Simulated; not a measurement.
# Ge4Se8Sn, a composed functional: a self-consistent calculation at fixed positions

Program: an electronic-structure code (development build), plane waves with its own PAW datasets. The cell is a crystal's, with a point defect. It was generated, and needn't be a real material.

## Input

Lengths are in Å, energies in eV and positions fractional. Keys for the starting density, mixing and convergence are left out.

```yaml
crystal:
  lattice:
    - [0.111369, 6.334267, 5.825791]
    - [4.997452, -3.147001, 2.984278]
    - [4.894686, 3.153936, -2.807346]
  atoms:
    - { symbol: Ge, position: [0.13463, 0.121446, 0.875663] }
    - { symbol: Ge, position: [0.626409, 0.611092, 0.377988] }
    - { symbol: Ge, position: [0.379746, 0.370338, 0.621016] }
    - { symbol: Ge, position: [0.856969, 0.871991, 0.164688] }
    - { symbol: Se, position: [0.118623, 0.008055, 0.226882] }
    - { symbol: Se, position: [0.614238, 0.520404, 0.738203] }
    - { symbol: Se, position: [0.390004, 0.486543, 0.285616] }
    - { symbol: Se, position: [0.900278, 0.996422, 0.768658] }
    - { symbol: Se, position: [0.15046, 0.47889, 0.767505] }
    - { symbol: Se, position: [0.651454, 0.970688, 0.264421] }
    - { symbol: Se, position: [0.353545, 0.011382, 0.757576] }
    - { symbol: Se, position: [0.839024, 0.521364, 0.23647] }
    - { symbol: Sn, position: [0.212347, 0.733151, 0.062661] }
kpoints:
  mp_grid: { grid: [2, 3, 3], shift: [0.0, 0.0, 0.5] }
magnetization:
  spin_polarized: false
scf:
  occupations: { method: cold, width: 0.1941 }
  lower_state_search: "off"
hamiltonian:
  pseudopotentials: { kind: paw }
  xc:
    exchange: { pbe: { weight: 1.0, kappa: 1.118, mu: 0.178 } }
    correlation: { pbe: { weight: 1.0, beta: 0.0503 } }
basis:
  ecutwfc: 420
```

## Result

- Free energy: -66759.7702 eV per cell, -5135.3669 eV per atom (its zero depends on the PAW datasets)
- Energy extrapolated to zero smearing: -66759.7640 eV per cell
- Valence electrons: 198
- k-points at the start of the run: 10
- Spin: not polarised

Electrons near each atom are the smooth valence density's integral over a sphere (radii in Å: Ge 1.40, Se 1.40, Sn 1.40). The spheres may overlap, only waves up to 11 Å⁻¹ are summed, and the values aren't ionic charges.

| Atom | Electrons |
|---|---|
| Ge 1 | 13.60 |
| Ge 2 | 13.58 |
| Ge 3 | 13.42 |
| Ge 4 | 13.64 |
| Se 5 | 15.30 |
| Se 6 | 15.05 |
| Se 7 | 15.31 |
| Se 8 | 14.99 |
| Se 9 | 15.15 |
| Se 10 | 15.44 |
| Se 11 | 15.27 |
| Se 12 | 15.29 |
| Sn 13 | 12.47 |

Long-wave Fourier components of the smooth valence density, as its integral over the cell times exp(-iG·r), in electrons:

| h k l | d, Å | Re | Im |
|---|---|---|---|
| 1 0 0 | 8.573 | 0.41 | -11.9 |
| 0 1 0 | 6.541 | -1.66 | 13.2 |
| 0 0 1 | 6.376 | 10.0 | -5.97 |
| 1 0 1 | 5.327 | 64.2 | -13.5 |
| 1 -1 0 | 5.321 | 56.1 | -3.47 |
| 1 1 0 | 5.088 | 11.7 | 0.18 |
| 0 1 1 | 4.944 | 57.8 | 9.47 |
| 1 0 -1 | 4.929 | 0.16 | -12.0 |
| 1 1 1 | 4.335 | 10.3 | -4.20 |
| 2 0 0 | 4.287 | -20.8 | -6.05 |
| 0 1 -1 | 4.263 | -5.35 | 8.41 |
| 1 -1 -1 | 4.232 | -12.5 | -3.75 |
| 1 -1 1 | 3.952 | -13.8 | -2.01 |
| 2 0 1 | 3.699 | -11.7 | 2.26 |

This state isn't known to be the ground state.
